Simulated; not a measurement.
# Ba2CoO6W, PBE: a self-consistent calculation at fixed positions

Program: an electronic-structure code (development build), plane waves with its own PAW datasets. The cell matches entry 4031514 of the Crystallography Open Database, at 1.025 times its volume per atom.

## Input

Lengths are in Å, energies in eV and positions fractional. Keys for the starting density, mixing and convergence are left out.

```yaml
crystal:
  lattice:
    - [0.0, 4.086992, 4.086992]
    - [4.086992, 0.0, 4.086992]
    - [4.086992, 4.086992, 0.0]
  atoms:
    - { symbol: Ba, position: [0.25, 0.25, 0.25] }
    - { symbol: Ba, position: [0.75, 0.75, 0.75] }
    - { symbol: Co, position: [0.0, 0.0, 0.0] }
    - { symbol: O, position: [0.7375, 0.2625, 0.2625] }
    - { symbol: O, position: [0.2625, 0.7375, 0.2625] }
    - { symbol: O, position: [0.2625, 0.7375, 0.7375] }
    - { symbol: O, position: [0.7375, 0.2625, 0.7375] }
    - { symbol: O, position: [0.2625, 0.2625, 0.7375] }
    - { symbol: O, position: [0.7375, 0.7375, 0.2625] }
    - { symbol: W, position: [0.5, 0.5, 0.5] }
kpoints:
  mp_grid: { grid: [4, 4, 4], shift: [0.0, 0.0, 0.0] }
magnetization:
  spin_polarized: false
scf:
  occupations: { method: fermi_dirac }
  lower_state_search: "off"
hamiltonian:
  pseudopotentials: { kind: paw }
  xc: pbe
basis:
  ecutwfc: 420
```

## Result

- Free energy: -30822.0445 eV per cell, -3082.2045 eV per atom (its zero depends on the PAW datasets)
- Energy extrapolated to zero smearing: -30821.9713 eV per cell
- Valence electrons: 87
- k-points at the start of the run: 8
- Spin: not polarised

Electrons near each atom are the smooth valence density's integral over a sphere (radii in Å: Ba 1.40, Co 1.39, O 0.95, W 1.40). The spheres may overlap, only waves up to 11 Å⁻¹ are summed, and the values aren't ionic charges.

| Atom | Electrons |
|---|---|
| Ba 1 | 7.39 |
| Ba 2 | 7.39 |
| Co 3 | 16.42 |
| O 4 | 5.70 |
| O 5 | 5.70 |
| O 6 | 5.70 |
| O 7 | 5.70 |
| O 8 | 5.70 |
| O 9 | 5.70 |
| W 10 | 13.35 |

Long-wave Fourier components of the smooth valence density, as its integral over the cell times exp(-iG·r), in electrons:

| h k l | d, Å | Re | Im |
|---|---|---|---|
| 0 0 1 | 4.719 | 1.94 | 0.00 |
| 0 1 0 | 4.719 | 1.94 | 0.00 |
| 1 0 0 | 4.719 | 1.94 | 0.00 |
| 1 1 1 | 4.719 | 1.94 | 0.00 |
| 0 1 1 | 4.087 | 23.3 | 0.00 |
| 1 0 1 | 4.087 | 23.3 | 0.00 |
| 1 1 0 | 4.087 | 23.3 | 0.00 |
| 0 1 -1 | 2.890 | 16.9 | 0.00 |
| 1 0 -1 | 2.890 | 16.9 | 0.00 |
| 1 1 2 | 2.890 | 16.9 | 0.00 |
| 1 2 1 | 2.890 | 16.9 | 0.00 |
| 1 -1 0 | 2.890 | 16.9 | 0.00 |
| 2 1 1 | 2.890 | 16.9 | 0.00 |
| 0 1 2 | 2.465 | 6.25 | 0.00 |

This state isn't known to be the ground state.
